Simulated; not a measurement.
# SiOH4, PBE: a self-consistent calculation at fixed positions

Program: an electronic-structure code (development build), plane waves with its own PAW datasets. The system is an isolated atom, molecule or cluster in a periodic box.

## Input

Lengths are in Å, energies in eV and positions fractional. Keys for the starting density, mixing and convergence are left out.

```yaml
crystal:
  lattice:
    - [10.590551, 0.0, 0.0]
    - [0.0, 10.643068, 0.0]
    - [0.0, 0.0, 10.706213]
  atoms:
    - { symbol: Si, position: [0.503215862, 0.497027108, 0.486048881] }
    - { symbol: O, position: [0.375987691, 0.45660493, 0.593688608] }
    - { symbol: H, position: [0.495492662, 0.625867589, 0.473375225] }
    - { symbol: H, position: [0.483622038, 0.433984954, 0.371925802] }
    - { symbol: H, position: [0.624012309, 0.461893007, 0.536998738] }
    - { symbol: H, position: [0.399978967, 0.374132411, 0.628074198] }
kpoints:
  mp_grid: { grid: [1, 1, 1], shift: [0.0, 0.0, 0.0] }
magnetization:
  spin_polarized: false
scf:
  occupations: { method: fermi_dirac }
  lower_state_search: "off"
hamiltonian:
  pseudopotentials: { kind: paw }
  xc: pbe
basis:
  ecutwfc: 420
```

## Result

- Free energy: -1266.7707 eV per cell, -211.1284 eV per atom (its zero depends on the PAW datasets)
- Energy extrapolated to zero smearing: -1266.7707 eV per cell
- Valence electrons: 14
- k-points at the start of the run: 1
- Spin: not polarised

Electrons near each atom are the smooth valence density's integral over a sphere (radii in Å: Si 1.40, O 0.95, H 0.66). The spheres may overlap, only waves up to 11 Å⁻¹ are summed, and the values aren't ionic charges.

| Atom | Electrons |
|---|---|
| Si 1 | 4.39 |
| O 2 | 5.81 |
| H 3 | 0.79 |
| H 4 | 0.77 |
| H 5 | 0.75 |
| H 6 | 1.01 |

Long-wave Fourier components of the smooth valence density, as its integral over the cell times exp(-iG·r), in electrons:

| h k l | d, Å | Re | Im |
|---|---|---|---|
| 0 0 1 | 10.706 | -11.7 | 3.03 |
| 0 1 0 | 10.643 | -12.5 | -2.19 |
| 1 0 0 | 10.591 | -11.1 | -4.16 |
| 0 1 1 | 7.548 | 11.5 | -1.23 |
| 0 1 -1 | 7.548 | 9.32 | 4.40 |
| 1 0 1 | 7.529 | 11.7 | 1.37 |
| 1 0 -1 | 7.529 | 6.84 | 4.98 |
| 1 1 0 | 7.507 | 8.52 | 5.24 |
| 1 -1 0 | 7.507 | 11.1 | 2.31 |
| 1 1 1 | 6.147 | -10.2 | -2.95 |
| 1 1 -1 | 6.147 | -4.27 | -4.83 |
| 1 -1 1 | 6.147 | -10.7 | 0.56 |
| 1 -1 -1 | 6.147 | -7.74 | -4.32 |
| 0 0 2 | 5.353 | 6.26 | -4.67 |

This state isn't known to be the ground state.
